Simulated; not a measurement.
# Mo4B2, r2SCAN: a self-consistent calculation at fixed positions

Program: an electronic-structure code (development build), plane waves with its own PAW datasets. The cell is strained, with displaced atoms. It was generated, and needn't be a real material.

## Input

Lengths are in Å, energies in eV and positions fractional. Keys for the starting density, mixing and convergence are left out.

```yaml
crystal:
  lattice:
    - [-2.75865, 2.907893, 2.420932]
    - [2.815053, -2.799406, 2.359969]
    - [2.752467, 2.793224, -2.293948]
  atoms:
    - { symbol: Mo, position: [0.649683, 0.136391, 0.825071] }
    - { symbol: Mo, position: [0.219868, 0.389675, 0.539936] }
    - { symbol: Mo, position: [0.253356, 0.776492, 0.11774] }
    - { symbol: Mo, position: [0.920013, 0.713055, 0.552148] }
    - { symbol: B, position: [0.250105, 0.246854, 0.020932] }
    - { symbol: B, position: [0.719648, 0.745805, 0.970725] }
kpoints:
  mp_grid: { grid: [5, 5, 5], shift: [0.0, 0.0, 0.0] }
magnetization:
  spin_polarized: false
scf:
  occupations: { method: fermi_dirac }
  lower_state_search: "off"
hamiltonian:
  pseudopotentials: { kind: paw }
  xc: r2scan
basis:
  ecutwfc: 500
```

## Result

- Free energy: -20183.1154 eV per cell, -3363.8526 eV per atom (its zero depends on the PAW datasets)
- Energy extrapolated to zero smearing: -20183.0548 eV per cell
- Valence electrons: 62
- k-points at the start of the run: 63
- Spin: not polarised

Electrons near each atom are the smooth valence density's integral over a sphere (radii in Å: Mo 1.40, B 1.15). The spheres may overlap, only waves up to 11 Å⁻¹ are summed, and the values aren't ionic charges.

| Atom | Electrons |
|---|---|
| Mo 1 | 12.92 |
| Mo 2 | 13.05 |
| Mo 3 | 13.06 |
| Mo 4 | 13.04 |
| B 5 | 2.96 |
| B 6 | 3.05 |

Long-wave Fourier components of the smooth valence density, as the integral over the cell of the density times exp(-iG·r), in electrons:

| h k l | d, Å | Re | Im |
|---|---|---|---|
| 1 -1 0 | 3.987 | -8.37 | -1.20 |
| 0 0 1 | 3.975 | -3.28 | 7.90 |
| 1 0 0 | 3.744 | 3.95 | -6.62 |
| 0 1 0 | 3.668 | -1.68 | 5.28 |
| 1 0 -1 | 3.583 | 0.31 | 2.82 |
| 0 1 -1 | 3.582 | 2.41 | -1.11 |
| 1 -1 1 | 2.848 | -12.0 | 0.13 |
| 1 -1 -1 | 2.783 | -10.6 | 0.14 |
| 1 1 -1 | 2.388 | 19.0 | -1.02 |
| 1 0 1 | 2.286 | -14.4 | -0.32 |
| 2 -1 0 | 2.269 | 10.5 | -4.83 |
| 0 1 1 | 2.252 | 13.2 | 1.50 |
| 1 -2 0 | 2.219 | -15.1 | -0.80 |
| 2 -1 -1 | 2.216 | -16.4 | 1.61 |

This state isn't known to be the ground state.
